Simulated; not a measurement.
# HoB2Co3, PBE: a self-consistent calculation at fixed positions

Program: an electronic-structure code (development build), plane waves with its own PAW datasets. The cell is a known structure type with other elements put in, then strained and with its atoms displaced. It was generated, and needn't be a real material.

## Input

Lengths are in Å, energies in eV and positions fractional. Keys for the starting density, mixing and convergence are left out.

```yaml
crystal:
  lattice:
    - [2.53396, 4.349875, 0.00299]
    - [-2.503287, 4.332166, -0.001912]
    - [0.002961, 0.000376, 3.032964]
  atoms:
    - { symbol: Ho, position: [0.03242, 0.997587, 0.047124] }
    - { symbol: B, position: [0.296431, 0.396894, 0.023702] }
    - { symbol: B, position: [0.621139, 0.734778, 0.953242] }
    - { symbol: Co, position: [0.529907, 0.432529, 0.412373] }
    - { symbol: Co, position: [0.450051, 0.97202, 0.484303] }
    - { symbol: Co, position: [0.016884, 0.467199, 0.471402] }
kpoints:
  mp_grid: { grid: [4, 4, 6], shift: [0.5, 0.5, 0.0] }
magnetization:
  spin_polarized: false
scf:
  occupations: { method: fermi_dirac }
  lower_state_search: "off"
hamiltonian:
  pseudopotentials: { kind: paw }
  xc: pbe
basis:
  ecutwfc: 420
```

## Result

- Free energy: -27007.4595 eV per cell, -4501.2432 eV per atom (its zero depends on the PAW datasets)
- Energy extrapolated to zero smearing: -27007.0950 eV per cell
- Valence electrons: 78
- k-points at the start of the run: 48
- Spin: not polarised

Electrons near each atom are the smooth valence density's integral over a sphere (radii in Å: Ho 1.40, B 1.15, Co 1.39). The spheres may overlap, only waves up to 11 Å⁻¹ are summed, and the values aren't ionic charges.

| Atom | Electrons |
|---|---|
| Ho 1 | 19.36 |
| B 2 | 3.42 |
| B 3 | 3.17 |
| Co 4 | 17.38 |
| Co 5 | 17.64 |
| Co 6 | 17.35 |

Long-wave Fourier components of the smooth valence density, as its integral over the cell times exp(-iG·r), in electrons:

| h k l | d, Å | Re | Im |
|---|---|---|---|
| 1 0 0 | 4.370 | 0.47 | -7.33 |
| 0 1 0 | 4.344 | 1.56 | -5.36 |
| 1 1 0 | 4.341 | 1.13 | -7.71 |
| 0 0 1 | 3.033 | -20.1 | -14.1 |
| 1 -1 0 | 2.519 | 0.20 | -5.75 |
| 2 1 0 | 2.517 | -2.06 | 3.36 |
| 1 2 0 | 2.502 | 6.12 | -13.8 |
| 1 0 1 | 2.494 | 18.6 | 1.68 |
| 1 0 -1 | 2.490 | 19.7 | -1.04 |
| 0 1 -1 | 2.489 | 22.0 | 1.73 |
| 1 1 1 | 2.486 | 22.2 | -4.03 |
| 1 1 -1 | 2.486 | 21.3 | 8.51 |
| 0 1 1 | 2.485 | 15.9 | 7.78 |
| 2 0 0 | 2.185 | 36.9 | -4.33 |

This state isn't known to be the ground state.
